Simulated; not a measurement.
# CaYAu2Bi2, r2SCAN: a self-consistent calculation at fixed positions

Program: an electronic-structure code (development build), plane waves with its own PAW datasets. The cell is a crystal's, with a point defect. It was generated, and needn't be a real material.

## Input

Lengths are in Å, energies in eV and positions fractional. Keys for the starting density, mixing and convergence are left out.

```yaml
crystal:
  lattice:
    - [-6.847871, 3.35706, 3.432598]
    - [3.460876, 0.029017, 3.477462]
    - [3.466877, 3.419925, 0.023017]
  atoms:
    - { symbol: Ca, position: [0.998616, 0.039779, 0.006008] }
    - { symbol: "Y", position: [0.505575, 0.500978, 0.471106] }
    - { symbol: Au, position: [0.153788, 0.357156, 0.417176] }
    - { symbol: Au, position: [0.638555, 0.933779, 0.825937] }
    - { symbol: Bi, position: [0.247092, 0.756262, 0.737315] }
    - { symbol: Bi, position: [0.732361, 0.261537, 0.22184] }
kpoints:
  mp_grid: { grid: [3, 4, 5], shift: [0.5, 0.5, 0.5] }
magnetization:
  spin_polarized: false
scf:
  occupations: { method: fermi_dirac }
  lower_state_search: "off"
hamiltonian:
  pseudopotentials: { kind: paw }
  xc: r2scan
basis:
  ecutwfc: 500
```

## Result

- Free energy: -56834.5379 eV per cell, -9472.4230 eV per atom (its zero depends on the PAW datasets)
- Energy extrapolated to zero smearing: -56834.4782 eV per cell
- Valence electrons: 89
- k-points at the start of the run: 30
- Spin: not polarised

Electrons near each atom are the smooth valence density's integral over a sphere (radii in Å: Ca 1.40, Y 1.40, Au 1.40, Bi 1.40). The spheres may overlap, only waves up to 11 Å⁻¹ are summed, and the values aren't ionic charges.

| Atom | Electrons |
|---|---|
| Ca 1 | 8.46 |
| Y 2 | 8.86 |
| Au 3 | 17.98 |
| Au 4 | 18.03 |
| Bi 5 | 12.94 |
| Bi 6 | 12.96 |

Long-wave Fourier components of the smooth valence density, as its integral over the cell times exp(-iG·r), in electrons:

| h k l | d, Å | Re | Im |
|---|---|---|---|
| 1 0 0 | 7.877 | -3.24 | -0.69 |
| 1 -1 -1 | 4.178 | 0.02 | 3.59 |
| 0 1 0 | 4.166 | 3.65 | -7.26 |
| 0 0 1 | 4.116 | -4.87 | 4.29 |
| 0 1 1 | 4.000 | -4.02 | 26.3 |
| 1 0 -1 | 3.965 | -2.54 | 27.6 |
| 1 -1 0 | 3.955 | -6.63 | 26.5 |
| 2 0 0 | 3.938 | -13.9 | -30.3 |
| 1 1 0 | 3.460 | 5.35 | 5.13 |
| 2 -1 -1 | 3.443 | 3.95 | 5.58 |
| 1 0 1 | 3.397 | 5.10 | 6.84 |
| 1 1 1 | 3.163 | 2.57 | -4.21 |
| 2 0 -1 | 3.155 | -1.04 | 5.77 |
| 2 -1 0 | 3.123 | 6.79 | -4.20 |

This state isn't known to be the ground state.
